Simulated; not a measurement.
# Li2V4O8, BLYP: a self-consistent calculation at fixed positions

Program: an electronic-structure code (development build), plane waves with its own PAW datasets. The cell is a known structure type with other elements put in, at an estimated volume. It was generated, and needn't be a real material.

## Input

Lengths are in Å, energies in eV and positions fractional. Keys for the starting density, mixing and convergence are left out.

```yaml
crystal:
  lattice:
    - [0.0, 4.10857977, 4.10857977]
    - [4.10857977, 0.0, 4.10857977]
    - [4.10857977, 4.10857977, 0.0]
  atoms:
    - { symbol: Li, position: [0.0, 0.0, 0.0] }
    - { symbol: Li, position: [0.25, 0.25, 0.25] }
    - { symbol: V, position: [0.625, 0.625, 0.625] }
    - { symbol: V, position: [0.125, 0.625, 0.625] }
    - { symbol: V, position: [0.625, 0.625, 0.125] }
    - { symbol: V, position: [0.625, 0.125, 0.625] }
    - { symbol: O, position: [0.3876, 0.3876, 0.3876] }
    - { symbol: O, position: [0.4128, 0.8624, 0.8624] }
    - { symbol: O, position: [0.3876, 0.3876, 0.8372] }
    - { symbol: O, position: [0.8624, 0.4128, 0.8624] }
    - { symbol: O, position: [0.8372, 0.3876, 0.3876] }
    - { symbol: O, position: [0.8624, 0.8624, 0.8624] }
    - { symbol: O, position: [0.3876, 0.8372, 0.3876] }
    - { symbol: O, position: [0.8624, 0.8624, 0.4128] }
kpoints:
  mp_grid: { grid: [4, 4, 4], shift: [0.0, 0.0, 0.0] }
magnetization:
  spin_polarized: false
scf:
  occupations: { method: fermi_dirac }
  lower_state_search: "off"
hamiltonian:
  pseudopotentials: { kind: paw }
  xc: blyp
basis:
  ecutwfc: 420
```

## Result

- Free energy: -16654.4659 eV per cell, -1189.6047 eV per atom (its zero depends on the PAW datasets)
- Energy extrapolated to zero smearing: -16654.2359 eV per cell
- Valence electrons: 106
- k-points at the start of the run: 8
- Spin: not polarised

Electrons near each atom are the smooth valence density's integral over a sphere (radii in Å: Li 1.40, V 1.40, O 0.95). The spheres may overlap, only waves up to 11 Å⁻¹ are summed, and the values aren't ionic charges.

| Atom | Electrons |
|---|---|
| Li 1 | 3.58 |
| Li 2 | 3.58 |
| V 3 | 13.30 |
| V 4 | 13.30 |
| V 5 | 13.30 |
| V 6 | 13.30 |
| O 7 | 5.79 |
| O 8 | 5.79 |
| O 9 | 5.79 |
| O 10 | 5.79 |
| O 11 | 5.79 |
| O 12 | 5.79 |
| O 13 | 5.79 |
| O 14 | 5.79 |

Long-wave Fourier components of the smooth valence density, as its integral over the cell times exp(-iG·r), in electrons:

| h k l | d, Å | Re | Im |
|---|---|---|---|
| 0 0 1 | 4.744 | -16.0 | 16.0 |
| 0 1 0 | 4.744 | -16.0 | 16.0 |
| 1 0 0 | 4.744 | -16.0 | 16.0 |
| 1 1 1 | 4.744 | -16.0 | -16.0 |
| 0 1 -1 | 2.905 | 4.53 | 0.00 |
| 1 0 -1 | 2.905 | 4.53 | 0.00 |
| 1 1 2 | 2.905 | 4.53 | 0.00 |
| 1 2 1 | 2.905 | 4.53 | 0.00 |
| 1 -1 0 | 2.905 | 4.53 | 0.00 |
| 2 1 1 | 2.905 | 4.53 | 0.00 |
| 0 1 2 | 2.478 | 10.9 | 10.9 |
| 0 2 1 | 2.478 | 10.9 | 10.9 |
| 1 0 2 | 2.478 | 10.9 | 10.9 |
| 1 1 -1 | 2.478 | 10.9 | -10.9 |

This state isn't known to be the ground state.
